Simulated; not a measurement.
# S, revPBE: a self-consistent calculation at fixed positions

Program: an electronic-structure code (development build), plane waves with its own PAW datasets. The system is an isolated atom, molecule or cluster in a periodic box.

## Input

Lengths are in Å, energies in eV and positions fractional. Keys for the starting density, mixing and convergence are left out.

```yaml
crystal:
  lattice:
    - [9.430099, 0.0, 0.0]
    - [0.0, 11.980427, 0.0]
    - [0.0, 0.0, 8.544067]
  atoms:
    - { symbol: S, position: [0.192231, 0.441147, 0.14111] }
kpoints:
  mp_grid: { grid: [1, 1, 1], shift: [0.0, 0.0, 0.0] }
magnetization:
  spin_polarized: false
scf:
  occupations: { method: gaussian, width: 0.0448 }
  lower_state_search: "off"
hamiltonian:
  pseudopotentials: { kind: paw }
  xc: revpbe
basis:
  ecutwfc: 420
```

## Result

- Free energy: -900.8043 eV per cell, -900.8043 eV per atom (its zero depends on the PAW datasets)
- Energy extrapolated to zero smearing: -900.7698 eV per cell
- Valence electrons: 6
- k-points at the start of the run: 1
- Spin: not polarised

Electrons near each atom are the smooth valence density's integral over a sphere (radii in Å: S 1.32). The spheres may overlap, only waves up to 11 Å⁻¹ are summed, and the values aren't ionic charges.

| Atom | Electrons |
|---|---|
| S 1 | 4.70 |

Long-wave Fourier components of the smooth valence density, as its integral over the cell times exp(-iG·r), in electrons:

| h k l | d, Å | Re | Im |
|---|---|---|---|
| 0 1 0 | 11.980 | -5.28 | -2.05 |
| 1 0 0 | 9.430 | 1.94 | -5.10 |
| 0 0 1 | 8.544 | 3.38 | -4.15 |
| 1 1 0 | 7.410 | -3.45 | 3.83 |
| 1 -1 0 | 7.410 | 0.04 | 5.16 |
| 0 1 1 | 6.956 | -4.40 | 2.50 |
| 0 1 -1 | 6.956 | -1.56 | -4.81 |
| 1 0 1 | 6.332 | -2.44 | -4.23 |
| 1 0 -1 | 6.332 | 4.63 | -1.54 |
| 0 2 0 | 5.990 | 3.52 | 3.21 |
| 1 1 1 | 5.598 | 0.71 | 4.56 |
| 1 1 -1 | 5.598 | -4.61 | -0.22 |
| 1 -1 1 | 5.598 | 3.60 | 2.89 |
| 1 -1 -1 | 5.598 | -3.56 | 2.94 |

This state isn't known to be the ground state.
